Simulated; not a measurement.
# Bi2Ir4, RPBE: a self-consistent calculation at fixed positions

Program: an electronic-structure code (development build), plane waves with its own PAW datasets. The cell is a known structure type with other elements put in, at an estimated volume. It was generated, and needn't be a real material.

## Input

Lengths are in Å, energies in eV and positions fractional. Keys for the starting density, mixing and convergence are left out.

```yaml
crystal:
  lattice:
    - [0.0, 3.78114172, 3.78114172]
    - [3.78114172, 0.0, 3.78114172]
    - [3.78114172, 3.78114172, 0.0]
  atoms:
    - { symbol: Bi, position: [0.0, 0.0, 0.0] }
    - { symbol: Bi, position: [0.25, 0.25, 0.25] }
    - { symbol: Ir, position: [0.625, 0.625, 0.625], spin: 1, spin_axis: [0.53452, 0.80178, 0.26726] }
    - { symbol: Ir, position: [0.125, 0.625, 0.625], spin: 1, spin_axis: [-0.8165, -0.40825, 0.40825] }
    - { symbol: Ir, position: [0.625, 0.625, 0.125], spin: 1, spin_axis: [0.53452, 0.80178, 0.26726] }
    - { symbol: Ir, position: [0.625, 0.125, 0.625], spin: 1, spin_axis: [-0.8165, -0.40825, 0.40825] }
kpoints:
  mp_grid: { grid: [4, 4, 4], shift: [0.0, 0.0, 0.0] }
magnetization:
  noncollinear: true
  spin_orbit: false
scf:
  occupations: { method: fermi_dirac, width: 0.0135 }
hamiltonian:
  pseudopotentials: { kind: paw }
  xc: rpbe
basis:
  ecutwfc: 420
```

## Result

- Free energy: -72616.4814 eV per cell, -12102.7469 eV per atom (its zero depends on the PAW datasets)
- Energy extrapolated to zero smearing: -72616.4792 eV per cell
- Valence electrons: 98
- k-points at the start of the run: 13
- Spin: spinor wavefunctions
- Total spin moment of the cell: about (-0.2, 0.3, 0.5) μB

Electrons near each atom are the smooth valence density's integral over a sphere (radii in Å: Bi 1.40, Ir 1.40). The spheres may overlap, only waves up to 11 Å⁻¹ are summed, and the values aren't ionic charges. The spin moments are the program's own, under a smooth weight round each atom that overlaps its neighbours', so an atom can show some of a neighbour's spin and they needn't add up to the total.

| Atom | Electrons | Spin moment (x, y, z), μB |
|---|---|---|
| Bi 1 | 12.76 | 0.00, 0.00, 0.00 |
| Bi 2 | 12.76 | 0.00, 0.00, 0.00 |
| Ir 3 | 16.10 | -0.04, 0.06, 0.10 |
| Ir 4 | 16.10 | -0.04, 0.06, 0.10 |
| Ir 5 | 16.10 | -0.04, 0.06, 0.10 |
| Ir 6 | 16.10 | -0.04, 0.06, 0.10 |

Long-wave Fourier components of the smooth valence density, as its integral over the cell times exp(-iG·r), in electrons:

| h k l | d, Å | Re | Im |
|---|---|---|---|
| 1 1 1 | 4.366 | -7.77 | -7.77 |
| 0 0 1 | 4.366 | -7.77 | 7.77 |
| 0 1 0 | 4.366 | -7.77 | 7.77 |
| 1 0 0 | 4.366 | -7.77 | 7.77 |
| 1 1 2 | 2.674 | 13.6 | 0.00 |
| 1 -1 0 | 2.674 | 13.6 | 0.00 |
| 0 1 -1 | 2.674 | 13.6 | 0.00 |
| 1 0 -1 | 2.674 | 13.6 | 0.00 |
| 1 2 1 | 2.674 | 13.6 | 0.00 |
| 2 1 1 | 2.674 | 13.6 | 0.00 |
| 1 2 2 | 2.280 | 15.6 | -15.6 |
| 1 -1 1 | 2.280 | 15.6 | -15.6 |
| 1 -1 -1 | 2.280 | 15.6 | 15.6 |
| 2 1 2 | 2.280 | 15.6 | -15.6 |

This state isn't known to be the ground state.
